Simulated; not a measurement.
# P8Pa6, r2SCAN: a self-consistent calculation at fixed positions

Program: an electronic-structure code (development build), plane waves with its own PAW datasets. The cell is strained, with displaced atoms. It was generated, and needn't be a real material. It carries a charge of -1 e.

## Input

Lengths are in Å, energies in eV and positions fractional. Keys for the starting density, mixing and convergence are left out.

```yaml
crystal:
  lattice:
    - [-4.032896, 4.22009, 4.052381]
    - [3.973604, -4.389113, 4.162113]
    - [4.053008, 4.409225, -4.221405]
  atoms:
    - { symbol: P, position: [0.162728, 0.170039, 0.177048] }
    - { symbol: P, position: [0.836744, 0.503229, 0.004204] }
    - { symbol: P, position: [0.489597, 0.996815, 0.318783] }
    - { symbol: P, position: [0.011716, 0.840204, 0.498507] }
    - { symbol: P, position: [0.344013, 0.505442, 0.00336] }
    - { symbol: P, position: [0.656368, 0.661214, 0.662101] }
    - { symbol: P, position: [0.014679, 0.338406, 0.507713] }
    - { symbol: P, position: [0.497219, 0.996359, 0.829212] }
    - { symbol: Pa, position: [0.247916, 0.630522, 0.381088] }
    - { symbol: Pa, position: [0.383206, 0.256462, 0.625466] }
    - { symbol: Pa, position: [0.750206, 0.879921, 0.125083] }
    - { symbol: Pa, position: [0.130526, 0.771053, 0.884794] }
    - { symbol: Pa, position: [0.619151, 0.37357, 0.245788] }
    - { symbol: Pa, position: [0.868794, 0.124641, 0.746512] }
kpoints:
  mp_grid: { grid: [3, 3, 3], shift: [0.0, 0.0, 0.0] }
magnetization:
  spin_polarized: false
scf:
  occupations: { method: gaussian, width: 0.1123 }
  lower_state_search: "off"
hamiltonian:
  pseudopotentials: { kind: paw }
  xc: r2scan
total_charge: -1
basis:
  ecutwfc: 500
```

## Result

- Free energy: -88021.8369 eV per cell, -6287.2741 eV per atom (its zero depends on the PAW datasets)
- Energy extrapolated to zero smearing: -88021.7705 eV per cell
- Valence electrons: 119
- k-points at the start of the run: 14
- Spin: not polarised

Electrons near each atom are the smooth valence density's integral over a sphere (radii in Å: P 1.39, Pa 1.40). The spheres may overlap, only waves up to 11 Å⁻¹ are summed, and the values aren't ionic charges.

| Atom | Electrons |
|---|---|
| P 1 | 4.91 |
| P 2 | 4.83 |
| P 3 | 4.87 |
| P 4 | 4.85 |
| P 5 | 4.80 |
| P 6 | 4.86 |
| P 7 | 4.81 |
| P 8 | 4.89 |
| Pa 9 | 9.80 |
| Pa 10 | 9.79 |
| Pa 11 | 9.80 |
| Pa 12 | 9.77 |
| Pa 13 | 9.76 |
| Pa 14 | 9.74 |

Long-wave Fourier components of the smooth valence density, as the integral over the cell of the density times exp(-iG·r), in electrons:

| h k l | d, Å | Re | Im |
|---|---|---|---|
| 0 1 -1 | 6.069 | 0.83 | 0.27 |
| 0 0 1 | 5.888 | 0.12 | -0.46 |
| 1 -1 0 | 5.862 | 0.23 | -0.75 |
| 1 0 0 | 5.830 | -1.29 | -0.86 |
| 1 0 -1 | 5.781 | 0.33 | 1.45 |
| 0 1 0 | 5.698 | 1.26 | 0.14 |
| 1 -1 1 | 4.312 | -0.29 | -0.72 |
| 1 1 -1 | 4.104 | -0.15 | -1.39 |
| 1 -1 -1 | 4.013 | 0.37 | -0.85 |
| 0 1 -2 | 3.510 | 4.53 | 12.9 |
| 1 -2 1 | 3.480 | -3.81 | -13.6 |
| 1 1 -2 | 3.429 | -4.33 | -11.6 |
| 2 -1 0 | 3.405 | -5.63 | 12.4 |
| 1 0 1 | 3.398 | 3.84 | 12.0 |

This state isn't known to be the ground state.
